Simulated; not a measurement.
# SSc, a composed functional: a self-consistent calculation at fixed positions

Program: an electronic-structure code (development build), plane waves with its own PAW datasets. The cell is a known structure type with other elements put in, then strained and with its atoms displaced. It was generated, and needn't be a real material.

## Input

Lengths are in Å, energies in eV and positions fractional. Keys for the starting density, mixing and convergence are left out.

```yaml
crystal:
  lattice:
    - [-0.012696, 2.636471, 2.630532]
    - [2.672346, -0.022511, 2.640347]
    - [2.670827, 2.644767, -0.020992]
  atoms:
    - { symbol: S, position: [0.496256, 0.510343, 0.479498] }
    - { symbol: Sc, position: [0.985256, 0.994987, 0.972901] }
kpoints:
  mp_grid: { grid: [6, 6, 6], shift: [0.5, 0.5, 0.0] }
magnetization:
  spin_polarized: false
scf:
  occupations: { method: cold, width: 0.05 }
  lower_state_search: "off"
hamiltonian:
  pseudopotentials: { kind: paw }
  xc: { exchange: r2scan, correlation: pbe }
basis:
  ecutwfc: 500
```

## Result

- Free energy: -3050.6931 eV per cell, -1525.3465 eV per atom (its zero depends on the PAW datasets)
- Energy extrapolated to zero smearing: -3050.6932 eV per cell
- Valence electrons: 17
- k-points at the start of the run: 108
- Spin: not polarised

Electrons near each atom are the smooth valence density's integral over a sphere (radii in Å: S 1.32, Sc 1.40). The spheres may overlap, only waves up to 11 Å⁻¹ are summed, and the values aren't ionic charges.

| Atom | Electrons |
|---|---|
| S 1 | 5.55 |
| Sc 2 | 9.52 |

Long-wave Fourier components of the smooth valence density, as its integral over the cell times exp(-iG·r), in electrons:

| h k l | d, Å | Re | Im |
|---|---|---|---|
| 0 1 0 | 3.083 | 3.64 | 0.40 |
| 0 0 1 | 3.080 | 3.57 | 0.74 |
| 1 0 0 | 3.067 | 3.61 | 0.54 |
| 1 1 1 | 3.048 | 3.37 | 1.64 |
| 0 1 1 | 2.678 | 7.70 | 1.28 |
| 1 0 1 | 2.652 | 7.49 | 1.78 |
| 1 1 0 | 2.646 | 7.63 | 0.61 |
| 1 -1 0 | 1.889 | 4.31 | 0.28 |
| 1 0 -1 | 1.886 | 4.28 | -0.35 |
| 0 1 -1 | 1.884 | 4.24 | -0.62 |
| 1 1 2 | 1.879 | 3.87 | 1.78 |
| 1 2 1 | 1.878 | 4.07 | 1.19 |
| 2 1 1 | 1.862 | 3.91 | 1.43 |
| 1 -1 -1 | 1.614 | 2.77 | -0.29 |

This state isn't known to be the ground state.
